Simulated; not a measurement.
# Ti2Ge2Dy2, a composed functional: a self-consistent calculation at fixed positions

Program: an electronic-structure code (development build), plane waves with its own PAW datasets. The cell matches entry 1526898 of the Crystallography Open Database, at 1.000 times its volume per atom.

## Input

Lengths are in Å, energies in eV and positions fractional. Keys for the starting density, mixing and convergence are left out.

```yaml
crystal:
  lattice:
    - [4.033766, 0.0, 0.0]
    - [0.0, 4.033766, 0.0]
    - [0.0, 0.0, 7.60556]
  atoms:
    - { symbol: Ti, position: [0.75, 0.25, 0.0] }
    - { symbol: Ti, position: [0.25, 0.75, 0.0] }
    - { symbol: Ge, position: [0.25, 0.25, 0.259] }
    - { symbol: Ge, position: [0.75, 0.75, 0.741] }
    - { symbol: Dy, position: [0.25, 0.25, 0.656] }
    - { symbol: Dy, position: [0.75, 0.75, 0.344] }
kpoints:
  mp_grid: { grid: [3, 3, 1], shift: [0, 0, 0] }
magnetization:
  spin_polarized: false
scf:
  occupations: { method: fermi_dirac, width: 0.0148 }
hamiltonian:
  pseudopotentials: { kind: paw }
  xc: { exchange: pbe, correlation: pbe, exx: { coeff: 0.377 } }
basis:
  ecutwfc: 420
```

## Result

The hybrid ran on the mesh above. Its free energy and density were then corrected to a 5×5×3 mesh, by adding the change that a PBE run showed between the two meshes.

- Free energy: -34788.7145 eV per cell, -5798.1191 eV per atom (its zero depends on the PAW datasets)
- Valence electrons: 92
- Spin: not polarised

Electrons near each atom are the smooth valence density's integral over a sphere (radii in Å: Ti 1.40, Ge 1.40, Dy 1.40). The spheres may overlap, only waves up to 11 Å⁻¹ are summed, and the values aren't ionic charges.

| Atom | Electrons |
|---|---|
| Ti 1 | 10.74 |
| Ti 2 | 10.75 |
| Ge 3 | 13.15 |
| Ge 4 | 13.15 |
| Dy 5 | 17.95 |
| Dy 6 | 17.95 |

Long-wave Fourier components of the smooth valence density, as its integral over the cell times exp(-iG·r), in electrons:

| h k l | d, Å | Re | Im |
|---|---|---|---|
| 0 0 1 | 7.606 | 0.06 | 0.00 |
| 0 0 2 | 3.803 | -16.2 | 0.00 |
| 0 1 1 | 3.564 | 2.30 | 0.00 |
| 0 1 -1 | 3.564 | -2.29 | 0.01 |
| 1 0 1 | 3.564 | 2.30 | 0.00 |
| 1 0 -1 | 3.564 | -2.29 | -0.01 |
| 1 1 0 | 2.852 | -29.9 | 0.00 |
| 1 -1 0 | 2.852 | 29.8 | 0.05 |
| 0 1 2 | 2.767 | -20.0 | -0.04 |
| 0 1 -2 | 2.767 | 20.0 | 0.04 |
| 1 0 2 | 2.767 | -20.0 | 0.04 |
| 1 0 -2 | 2.767 | 20.0 | -0.04 |
| 1 1 1 | 2.671 | 26.9 | 0.00 |
| 1 1 -1 | 2.671 | 26.9 | 0.00 |

A later search on this cell and these settings reached a lower state, so the state above isn't the ground state.
